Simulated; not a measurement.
# Ag2O4Fe2, PBE +U: a self-consistent calculation at fixed positions

Program: an electronic-structure code (development build), plane waves with its own PAW datasets. The cell matches entry 4331398 of the Crystallography Open Database, at 1.027 times its volume per atom.

## Input

Lengths are in Å, energies in eV and positions fractional. Keys for the starting density, mixing and convergence are left out.

```yaml
crystal:
  lattice:
    - [1.532904, 2.655071, 0.0]
    - [4.598714, -2.655071, 0.0]
    - [-1.532905, 0.88502, 6.251129]
  atoms:
    - { symbol: Ag, position: [0.0, 0.0, 0.0] }
    - { symbol: Ag, position: [0.5, 0.5, 0.0] }
    - { symbol: O, position: [0.0, 0.1112, 0.3336] }
    - { symbol: O, position: [0.5, 0.6112, 0.3336] }
    - { symbol: O, position: [0.0, 0.8888, 0.6664] }
    - { symbol: O, position: [0.5, 0.3888, 0.6664] }
    - { symbol: Fe, position: [0.0, 0.5, 0.5], spin: 4.0 }
    - { symbol: Fe, position: [0.5, 0.0, 0.5], spin: -4.0 }
kpoints:
  mp_grid: { grid: [6, 4, 3], shift: [0.5, 0.5, 0.5] }
magnetization:
  spin_polarized: true
scf:
  occupations: { method: fermi_dirac }
hamiltonian:
  pseudopotentials: { kind: paw }
  xc: pbe
  hubbard:
    projectors: all-electron-ortho-atomic
    sites:
      - { species: Fe, l: d, u_eff: 2.55 }
      - { species: O, l: p, u_eff: 0.0 }
    v: [{ species: [Fe, O], l: [d, p], v: 0.31, r_cut: 2.464 }]
basis:
  ecutwfc: 420
```

## Result

- Free energy: -26406.6456 eV per cell, -3300.8307 eV per atom (its zero depends on the PAW datasets)
- Energy extrapolated to zero smearing: -26406.6439 eV per cell
- Valence electrons: 94
- k-points at the start of the run: 18
- Spin: collinear
- Total spin moment of the cell: about 0.0 μB

Electrons near each atom are the smooth valence density's integral over a sphere (radii in Å: Ag 1.40, O 0.95, Fe 1.40). The spheres may overlap, only waves up to 11 Å⁻¹ are summed, and the values aren't ionic charges. The spin moments are the program's own, from other spheres that don't overlap.

| Atom | Electrons | Spin moment, μB |
|---|---|---|
| Ag 1 | 18.10 | 0.00 |
| Ag 2 | 18.10 | 0.00 |
| O 3 | 5.69 | -0.09 |
| O 4 | 5.69 | 0.09 |
| O 5 | 5.69 | -0.09 |
| O 6 | 5.69 | 0.09 |
| Fe 7 | 15.64 | 3.85 |
| Fe 8 | 15.64 | -3.85 |

Long-wave Fourier components of the smooth valence density, as its integral over the cell times exp(-iG·r), in electrons:

| h k l | d, Å | Re | Im |
|---|---|---|---|
| 0 0 1 | 6.251 | -6.02 | 0.00 |
| 0 0 2 | 3.126 | 39.8 | 0.00 |
| 1 -1 0 | 2.629 | 14.4 | 0.00 |
| 1 1 0 | 2.629 | 14.4 | 0.00 |
| 0 2 -1 | 2.629 | 14.4 | 0.00 |
| 1 1 -1 | 2.555 | 45.0 | 0.00 |
| 1 -1 1 | 2.555 | 45.0 | 0.00 |
| 0 2 0 | 2.555 | 45.0 | 0.00 |
| 1 1 1 | 2.310 | 25.4 | 0.00 |
| 1 -1 -1 | 2.310 | 25.4 | 0.00 |
| 0 2 -2 | 2.310 | 25.4 | 0.00 |
| 0 2 1 | 2.167 | -11.9 | 0.00 |
| 1 1 -2 | 2.167 | -11.9 | 0.00 |
| 1 -1 2 | 2.167 | -11.9 | 0.00 |

This state isn't known to be the ground state.
